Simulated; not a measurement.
# CsZn4As3, a composed functional: a self-consistent calculation at fixed positions

Program: an electronic-structure code (development build), plane waves with its own PAW datasets. The cell is a known structure type with other elements put in, at an estimated volume, with no exact symmetry. It was generated, and needn't be a real material.

## Input

Lengths are in Å, energies in eV and positions fractional. Keys for the starting density, mixing and convergence are left out.

```yaml
crystal:
  lattice:
    - [2.14227899, 3.71071422, -0.02405961]
    - [-2.15338335, 3.71712546, -0.00873035]
    - [-0.03656961, -2.52568041, 11.2898779]
  atoms:
    - { symbol: Cs, position: [0.471668, 0.474381, 0.505771] }
    - { symbol: Zn, position: [0.092847, 0.068652, 0.272124] }
    - { symbol: Zn, position: [0.913984, 0.926082, 0.715851] }
    - { symbol: Zn, position: [0.265124, 0.331633, 0.89515] }
    - { symbol: Zn, position: [0.706883, 0.691191, 0.100668] }
    - { symbol: As, position: [0.239094, 0.236044, 0.680917] }
    - { symbol: As, position: [0.758851, 0.77901, 0.336941] }
    - { symbol: As, position: [0.992104, 0.98115, 0.980198] }
kpoints:
  mp_grid: { grid: [5, 5, 2], shift: [0.0, 0.5, 0.5] }
magnetization:
  spin_polarized: false
scf:
  occupations: { method: fermi_dirac }
  lower_state_search: "off"
hamiltonian:
  pseudopotentials: { kind: paw }
  xc: { exchange: slater, correlation: vwn5 }
basis:
  ecutwfc: 420
```

## Result

- Free energy: -32814.1531 eV per cell, -4101.7691 eV per atom (its zero depends on the PAW datasets)
- Energy extrapolated to zero smearing: -32814.1494 eV per cell
- Valence electrons: 102
- k-points at the start of the run: 25
- Spin: not polarised

Electrons near each atom are the smooth valence density's integral over a sphere (radii in Å: Cs 1.40, Zn 1.40, As 1.40). The spheres may overlap, only waves up to 11 Å⁻¹ are summed, and the values aren't ionic charges.

| Atom | Electrons |
|---|---|
| Cs 1 | 6.80 |
| Zn 2 | 11.17 |
| Zn 3 | 11.28 |
| Zn 4 | 11.22 |
| Zn 5 | 10.97 |
| As 6 | 14.27 |
| As 7 | 14.13 |
| As 8 | 13.98 |

Long-wave Fourier components of the smooth valence density, as its integral over the cell times exp(-iG·r), in electrons:

| h k l | d, Å | Re | Im |
|---|---|---|---|
| 0 0 1 | 11.278 | 7.01 | 2.95 |
| 0 0 2 | 5.639 | -9.55 | 3.10 |
| 0 0 3 | 3.760 | 31.7 | 1.66 |
| 0 1 0 | 3.702 | 19.0 | 1.33 |
| 1 1 -1 | 3.695 | 22.2 | -1.52 |
| 1 0 0 | 3.687 | 20.9 | -0.85 |
| 1 0 -1 | 3.635 | -11.9 | -2.69 |
| 0 1 -1 | 3.635 | -17.2 | 1.85 |
| 1 1 0 | 3.621 | -12.3 | 3.87 |
| 1 1 -2 | 3.412 | 21.6 | 2.80 |
| 0 1 1 | 3.410 | 25.1 | 0.50 |
| 1 0 1 | 3.387 | 28.7 | 2.10 |
| 1 0 -2 | 3.270 | -10.7 | -0.37 |
| 0 1 -2 | 3.260 | -11.7 | 1.61 |

This state isn't known to be the ground state.
